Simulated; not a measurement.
# Sn4Zr2, PBE: a self-consistent calculation at fixed positions

Program: an electronic-structure code (development build), plane waves with its own PAW datasets. The cell is a known structure type with other elements put in, then strained and with its atoms displaced. It was generated, and needn't be a real material.

## Input

Lengths are in Å, energies in eV and positions fractional. Keys for the starting density, mixing and convergence are left out.

```yaml
crystal:
  lattice:
    - [4.102713, 0.013727, 0.010372]
    - [2.024232, -8.157576, 0.032287]
    - [-0.010294, 0.013612, -4.090298]
  atoms:
    - { symbol: Sn, position: [0.74741, 0.501934, 0.733824] }
    - { symbol: Sn, position: [0.241243, 0.495496, 0.242513] }
    - { symbol: Zr, position: [0.15344, 0.780493, 0.740536] }
    - { symbol: Zr, position: [0.893808, 0.194165, 0.254471] }
    - { symbol: Sn, position: [0.449605, 0.109858, 0.768849] }
    - { symbol: Sn, position: [0.573571, 0.876476, 0.255107] }
kpoints:
  mp_grid: { grid: [5, 3, 5], shift: [0.0, 0.0, 0.0] }
magnetization:
  spin_polarized: false
scf:
  occupations: { method: fermi_dirac }
  lower_state_search: "off"
hamiltonian:
  pseudopotentials: { kind: paw }
  xc: pbe
basis:
  ecutwfc: 420
```

## Result

- Free energy: -32466.4787 eV per cell, -5411.0798 eV per atom (its zero depends on the PAW datasets)
- Energy extrapolated to zero smearing: -32466.4448 eV per cell
- Valence electrons: 80
- k-points at the start of the run: 38
- Spin: not polarised

Electrons near each atom are the smooth valence density's integral over a sphere (radii in Å: Sn 1.40, Zr 1.40). The spheres may overlap, only waves up to 11 Å⁻¹ are summed, and the values aren't ionic charges.

| Atom | Electrons |
|---|---|
| Sn 1 | 12.40 |
| Sn 2 | 12.39 |
| Zr 3 | 10.04 |
| Zr 4 | 9.99 |
| Sn 5 | 12.47 |
| Sn 6 | 12.47 |

Long-wave Fourier components of the smooth valence density, as its integral over the cell times exp(-iG·r), in electrons:

| h k l | d, Å | Re | Im |
|---|---|---|---|
| 0 1 0 | 8.164 | -0.88 | 1.07 |
| 0 0 1 | 4.090 | -0.38 | -0.09 |
| 0 2 0 | 4.082 | 8.92 | -1.66 |
| 1 0 0 | 3.985 | -7.59 | -0.24 |
| 1 1 0 | 3.973 | -5.88 | -0.42 |
| 0 1 -1 | 3.667 | 2.59 | -0.61 |
| 0 1 1 | 3.647 | -0.53 | -1.77 |
| 1 -1 0 | 3.287 | -14.2 | 2.44 |
| 1 2 0 | 3.266 | -9.94 | -0.06 |
| 0 2 -1 | 2.899 | -10.4 | -1.58 |
| 0 2 1 | 2.880 | 10.7 | -0.77 |
| 1 0 -1 | 2.859 | 0.77 | 0.76 |
| 1 1 -1 | 2.859 | -6.33 | 0.27 |
| 1 0 1 | 2.850 | -2.65 | -3.50 |

This state isn't known to be the ground state.
